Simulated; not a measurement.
# PbHg2As2S6, LDA: a self-consistent calculation at fixed positions

Program: an electronic-structure code (development build), plane waves with its own PAW datasets. The cell is a known structure type with other elements put in, at an estimated volume. It was generated, and needn't be a real material.

## Input

Lengths are in Å, energies in eV and positions fractional. Keys for the starting density, mixing and convergence are left out.

```yaml
crystal:
  lattice:
    - [6.681542, 0.0, 0.0]
    - [-3.340771, 5.786385, 0.0]
    - [0.0, 0.0, 7.165653]
  atoms:
    - { symbol: Pb, position: [0.0, 0.0, 0.0] }
    - { symbol: Hg, position: [0.33333, 0.66667, 0.3823] }
    - { symbol: Hg, position: [0.66667, 0.33333, 0.6177] }
    - { symbol: As, position: [0.33333, 0.66667, 0.9266] }
    - { symbol: As, position: [0.66667, 0.33333, 0.0734] }
    - { symbol: S, position: [0.2051, 0.3346, 0.7684] }
    - { symbol: S, position: [0.6654, 0.8705, 0.7684] }
    - { symbol: S, position: [0.1295, 0.7949, 0.7684] }
    - { symbol: S, position: [0.7949, 0.6654, 0.2316] }
    - { symbol: S, position: [0.3346, 0.1295, 0.2316] }
    - { symbol: S, position: [0.8705, 0.2051, 0.2316] }
kpoints:
  mp_grid: { grid: [3, 3, 3], shift: [0.0, 0.0, 0.0] }
magnetization:
  spin_polarized: false
scf:
  occupations: { method: fermi_dirac, width: 0.0845 }
  lower_state_search: "off"
hamiltonian:
  pseudopotentials: { kind: paw }
  xc: lda
basis:
  ecutwfc: 420
```

## Result

- Free energy: -53410.1258 eV per cell, -4855.4660 eV per atom (its zero depends on the PAW datasets)
- Energy extrapolated to zero smearing: -53410.0650 eV per cell
- Valence electrons: 120
- k-points at the start of the run: 8
- Spin: not polarised

Electrons near each atom are the smooth valence density's integral over a sphere (radii in Å: Pb 1.40, Hg 1.40, As 1.40, S 1.32). The spheres may overlap, only waves up to 11 Å⁻¹ are summed, and the values aren't ionic charges.

| Atom | Electrons |
|---|---|
| Pb 1 | 12.21 |
| Hg 2 | 18.37 |
| Hg 3 | 18.37 |
| As 4 | 14.20 |
| As 5 | 14.20 |
| S 6 | 5.25 |
| S 7 | 5.25 |
| S 8 | 5.25 |
| S 9 | 5.25 |
| S 10 | 5.25 |
| S 11 | 5.25 |

Long-wave Fourier components of the smooth valence density, as its integral over the cell times exp(-iG·r), in electrons:

| h k l | d, Å | Re | Im |
|---|---|---|---|
| 0 0 1 | 7.166 | 13.3 | 0.00 |
| 0 1 0 | 5.786 | -14.7 | 0.00 |
| 1 0 0 | 5.786 | -14.7 | 0.00 |
| 1 -1 0 | 5.786 | -14.7 | 0.00 |
| 0 1 1 | 4.502 | 14.1 | 0.00 |
| 0 1 -1 | 4.502 | 8.97 | 0.00 |
| 1 0 1 | 4.502 | 8.97 | 0.00 |
| 1 0 -1 | 4.502 | 14.1 | 0.00 |
| 1 -1 1 | 4.502 | 14.1 | 0.00 |
| 1 -1 -1 | 4.502 | 8.97 | 0.00 |
| 0 0 2 | 3.583 | 5.12 | 0.00 |
| 1 1 0 | 3.341 | 50.0 | 0.00 |
| 1 -2 0 | 3.341 | 50.0 | 0.00 |
| 2 -1 0 | 3.341 | 50.0 | 0.00 |

This state isn't known to be the ground state.
